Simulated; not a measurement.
# TbGe2Co2, a composed functional: a self-consistent calculation at fixed positions

Program: an electronic-structure code (development build), plane waves with its own PAW datasets. The cell matches entry 1006161 of the Crystallography Open Database, at 0.969 times its volume per atom.

## Input

Lengths are in Å, energies in eV and positions fractional. Keys for the starting density, mixing and convergence are left out.

```yaml
crystal:
  lattice:
    - [-1.96839175, 1.96839175, 4.99790447]
    - [1.96839175, -1.96839175, 4.99790447]
    - [1.96839175, 1.96839175, -4.99790447]
  atoms:
    - { symbol: Tb, position: [0.0, 0.0, 0.0], spin: 6.0 }
    - { symbol: Ge, position: [0.3725, 0.3725, 0.0], spin: 0.0 }
    - { symbol: Ge, position: [0.6275, 0.6275, 0.0], spin: 0.0 }
    - { symbol: Co, position: [0.75, 0.25, 0.5], spin: -3.0 }
    - { symbol: Co, position: [0.25, 0.75, 0.5], spin: 3.0 }
kpoints:
  mp_grid: { grid: [5, 5, 6], shift: [0, 0, 0] }
magnetization:
  spin_polarized: true
scf:
  occupations: { method: fermi_dirac }
hamiltonian:
  pseudopotentials: { kind: paw }
  xc:
    exchange: hjs_pbesol
    correlation: pbesol
    exx: { coeff: 0.233, omega: 0.271 }
basis:
  ecutwfc: 420
```

## Result

- Free energy: -28598.2378 eV per cell, -5719.6476 eV per atom (its zero depends on the PAW datasets)
- Energy extrapolated to zero smearing: -28598.2204 eV per cell
- Valence electrons: 81
- k-points at the start of the run: 48
- Spin: collinear
- Total spin moment of the cell: about 6.0 μB

Electrons near each atom are the smooth valence density's integral over a sphere (radii in Å: Tb 1.40, Ge 1.40, Co 1.39). The spheres may overlap, only waves up to 11 Å⁻¹ are summed, and the values aren't ionic charges. The spin moments are the program's own, from other spheres that don't overlap.

| Atom | Electrons | Spin moment, μB |
|---|---|---|
| Tb 1 | 16.78 | 6.07 |
| Ge 2 | 13.42 | -0.01 |
| Ge 3 | 13.42 | -0.01 |
| Co 4 | 16.91 | -1.54 |
| Co 5 | 16.92 | 1.49 |

Long-wave Fourier components of the smooth valence density, as its integral over the cell times exp(-iG·r), in electrons:

| h k l | d, Å | Re | Im |
|---|---|---|---|
| 1 1 -1 | 4.998 | -15.6 | 0.00 |
| 0 1 0 | 3.663 | -1.75 | 0.01 |
| 0 1 -1 | 3.663 | -1.75 | -0.01 |
| 1 0 0 | 3.663 | -1.75 | -0.01 |
| 1 0 -1 | 3.663 | -1.75 | 0.01 |
| 1 -1 0 | 2.784 | 5.00 | 0.00 |
| 0 0 1 | 2.784 | 5.00 | 0.00 |
| 1 2 -1 | 2.543 | 22.9 | 0.00 |
| 1 2 -2 | 2.543 | 22.9 | 0.00 |
| 2 1 -2 | 2.543 | 22.9 | 0.00 |
| 2 1 -1 | 2.543 | 22.8 | 0.00 |
| 2 2 -2 | 2.499 | 15.0 | 0.00 |
| 0 2 -1 | 2.432 | 31.2 | 0.00 |
| 1 1 0 | 2.432 | 31.2 | 0.00 |

This state isn't known to be the ground state. An open f shell has many self-consistent states, and a run often ends in a higher one.
